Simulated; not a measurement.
# Se2KCr, PBE: a self-consistent calculation at fixed positions

Program: an electronic-structure code (development build), plane waves with its own PAW datasets. The cell is a known structure type with other elements put in, at an estimated volume. It was generated, and needn't be a real material.

## Input

Lengths are in Å, energies in eV and positions fractional. Keys for the starting density, mixing and convergence are left out.

```yaml
crystal:
  lattice:
    - [3.786565, 0.0, 0.0]
    - [-1.893282, 3.279261, 0.0]
    - [0.0, -2.186171, 7.381949]
  atoms:
    - { symbol: Se, position: [0.276, 0.552, 0.828] }
    - { symbol: Se, position: [0.724, 0.448, 0.172] }
    - { symbol: K, position: [0.5, 0.0, 0.5] }
    - { symbol: Cr, position: [0.0, 0.0, 0.0] }
kpoints:
  mp_grid: { grid: [6, 6, 3], shift: [0.0, 0.0, 0.0] }
magnetization:
  spin_polarized: false
scf:
  occupations: { method: gaussian, width: 0.0141 }
  lower_state_search: "off"
hamiltonian:
  pseudopotentials: { kind: paw }
  xc: pbe
basis:
  ecutwfc: 420
```

## Result

- Free energy: -15855.4991 eV per cell, -3963.8748 eV per atom (its zero depends on the PAW datasets)
- Energy extrapolated to zero smearing: -15855.4986 eV per cell
- Valence electrons: 55
- k-points at the start of the run: 34
- Spin: not polarised

Electrons near each atom are the smooth valence density's integral over a sphere (radii in Å: Se 1.40, K 1.40, Cr 1.40). The spheres may overlap, only waves up to 11 Å⁻¹ are summed, and the values aren't ionic charges.

| Atom | Electrons |
|---|---|
| Se 1 | 15.13 |
| Se 2 | 15.13 |
| K 3 | 7.87 |
| Cr 4 | 13.38 |

Long-wave Fourier components of the smooth valence density, as its integral over the cell times exp(-iG·r), in electrons:

| h k l | d, Å | Re | Im |
|---|---|---|---|
| 0 0 1 | 7.382 | 19.1 | 0.00 |
| 0 0 2 | 3.691 | 2.59 | 0.00 |
| 1 -1 0 | 3.244 | 0.73 | 0.00 |
| 0 1 -1 | 3.244 | 0.73 | 0.00 |
| 1 0 0 | 3.244 | 0.73 | 0.00 |
| 0 1 0 | 3.144 | -6.39 | 0.00 |
| 1 0 -1 | 3.144 | -6.39 | 0.00 |
| 1 -1 1 | 3.144 | -6.39 | 0.00 |
| 1 0 1 | 2.821 | 30.4 | 0.00 |
| 1 -1 -1 | 2.821 | 30.4 | 0.00 |
| 0 1 -2 | 2.821 | 30.4 | 0.00 |
| 0 1 1 | 2.635 | -10.4 | 0.00 |
| 1 0 -2 | 2.635 | -10.4 | 0.00 |
| 1 -1 2 | 2.635 | -10.4 | 0.00 |

This state isn't known to be the ground state.
